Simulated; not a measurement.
# Yb2S6La2, PBEsol: a self-consistent calculation at fixed positions

Program: an electronic-structure code (development build), plane waves with its own PAW datasets. The cell is a slab in vacuum. It was generated, and needn't be a real material.

## Input

Lengths are in Å, energies in eV and positions fractional. Keys for the starting density, mixing and convergence are left out.

```yaml
crystal:
  lattice:
    - [9.247341, 0.0, 0.0]
    - [-0.104025, 3.916855, 0.0]
    - [0.0, 0.0, 16.712288]
  atoms:
    - { symbol: Yb, position: [0.99508, 0.46957, 0.342055] }
    - { symbol: Yb, position: [0.495813, 0.503466, 0.347405] }
    - { symbol: S, position: [0.933133, 0.476751, 0.079484] }
    - { symbol: S, position: [0.422861, 0.982576, 0.240225] }
    - { symbol: S, position: [0.050562, 0.975381, 0.232421] }
    - { symbol: S, position: [0.56239, 0.465006, 0.07279] }
    - { symbol: S, position: [0.753279, 0.468832, 0.276933] }
    - { symbol: S, position: [0.236865, 0.9722, 0.029373] }
    - { symbol: La, position: [0.741084, 0.955874, 0.159391] }
    - { symbol: La, position: [0.257651, 0.478853, 0.155606] }
kpoints:
  mp_grid: { grid: [2, 5, 1], shift: [0.5, 0.5, 0.0] }
magnetization:
  spin_polarized: false
scf:
  occupations: { method: fermi_dirac, width: 0.0698 }
  lower_state_search: "off"
hamiltonian:
  pseudopotentials: { kind: paw }
  xc: pbesol
basis:
  ecutwfc: 420
```

## Result

- Free energy: -44995.8551 eV per cell, -4499.5855 eV per atom (its zero depends on the PAW datasets)
- Energy extrapolated to zero smearing: -44995.7590 eV per cell
- Valence electrons: 106
- k-points at the start of the run: 5
- Spin: not polarised

Electrons near each atom are the smooth valence density's integral over a sphere (radii in Å: Yb 1.40, S 1.32, La 1.40). The spheres may overlap, only waves up to 11 Å⁻¹ are summed, and the values aren't ionic charges.

| Atom | Electrons |
|---|---|
| Yb 1 | 22.12 |
| Yb 2 | 22.06 |
| S 3 | 5.04 |
| S 4 | 5.36 |
| S 5 | 5.30 |
| S 6 | 5.09 |
| S 7 | 5.48 |
| S 8 | 5.00 |
| La 9 | 8.22 |
| La 10 | 8.19 |

Long-wave Fourier components of the smooth valence density, as its integral over the cell times exp(-iG·r), in electrons:

| h k l | d, Å | Re | Im |
|---|---|---|---|
| 0 0 1 | 16.712 | 1.72 | -80.6 |
| 1 0 0 | 9.244 | -0.12 | 0.23 |
| 0 0 2 | 8.356 | -28.9 | 13.6 |
| 1 0 1 | 8.089 | 3.03 | -3.28 |
| 1 0 -1 | 8.089 | -1.78 | -2.68 |
| 1 0 2 | 6.199 | -2.44 | -4.27 |
| 1 0 -2 | 6.199 | -0.20 | -3.23 |
| 0 0 3 | 5.571 | 31.0 | -9.61 |
| 1 0 3 | 4.771 | 0.40 | 1.96 |
| 1 0 -3 | 4.771 | 0.29 | -2.32 |
| 2 0 0 | 4.622 | 29.3 | 2.80 |
| 2 0 1 | 4.455 | -23.7 | -27.0 |
| 2 0 -1 | 4.455 | -29.6 | 23.0 |
| 0 0 4 | 4.178 | -25.4 | -27.7 |

This state isn't known to be the ground state.
